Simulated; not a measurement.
# Ba2Br2F2, PBE: a self-consistent calculation at fixed positions

Program: an electronic-structure code (development build), plane waves with its own PAW datasets. The cell matches entry 9011174 of the Crystallography Open Database, at 1.000 times its volume per atom.

## Input

Lengths are in Å, energies in eV and positions fractional. Keys for the starting density, mixing and convergence are left out.

```yaml
crystal:
  lattice:
    - [4.507744, 0.0, 0.0]
    - [0.0, 4.507744, 0.0]
    - [0.0, 0.0, 7.440577]
  atoms:
    - { symbol: Ba, position: [0.25, 0.25, 0.1911] }
    - { symbol: Ba, position: [0.75, 0.75, 0.8089] }
    - { symbol: Br, position: [0.25, 0.25, 0.6497] }
    - { symbol: Br, position: [0.75, 0.75, 0.3503] }
    - { symbol: F, position: [0.75, 0.25, 0.0] }
    - { symbol: F, position: [0.25, 0.75, 0.0] }
kpoints:
  mp_grid: { grid: [4, 4, 3], shift: [0.0, 0.0, 0.5] }
magnetization:
  spin_polarized: false
scf:
  occupations: { method: fermi_dirac }
  lower_state_search: "off"
hamiltonian:
  pseudopotentials: { kind: paw }
  xc: pbe
basis:
  ecutwfc: 420
```

## Result

- Free energy: -19095.3291 eV per cell, -3182.5549 eV per atom (its zero depends on the PAW datasets)
- Energy extrapolated to zero smearing: -19095.3291 eV per cell
- Valence electrons: 48
- k-points at the start of the run: 12
- Spin: not polarised

Electrons near each atom are the smooth valence density's integral over a sphere (radii in Å: Ba 1.40, Br 1.40, F 0.96). The spheres may overlap, only waves up to 11 Å⁻¹ are summed, and the values aren't ionic charges.

| Atom | Electrons |
|---|---|
| Ba 1 | 7.34 |
| Ba 2 | 7.34 |
| Br 3 | 6.12 |
| Br 4 | 6.12 |
| F 5 | 6.70 |
| F 6 | 6.70 |

Long-wave Fourier components of the smooth valence density, as its integral over the cell times exp(-iG·r), in electrons:

| h k l | d, Å | Re | Im |
|---|---|---|---|
| 0 0 1 | 7.441 | 12.2 | 0.00 |
| 0 1 1 | 3.855 | -2.51 | 0.00 |
| 0 1 -1 | 3.855 | 2.51 | 0.00 |
| 1 0 1 | 3.855 | -2.51 | 0.00 |
| 1 0 -1 | 3.855 | 2.51 | 0.00 |
| 0 0 2 | 3.720 | 2.65 | 0.00 |
| 1 1 0 | 3.188 | -2.68 | 0.00 |
| 1 -1 0 | 3.188 | 2.68 | 0.00 |
| 1 1 1 | 2.930 | 11.8 | 0.00 |
| 1 1 -1 | 2.930 | 11.8 | 0.00 |
| 1 -1 1 | 2.930 | -11.8 | 0.00 |
| 1 -1 -1 | 2.930 | -11.8 | 0.00 |
| 0 1 2 | 2.869 | -9.31 | 0.00 |
| 0 1 -2 | 2.869 | 9.31 | 0.00 |

This state isn't known to be the ground state.
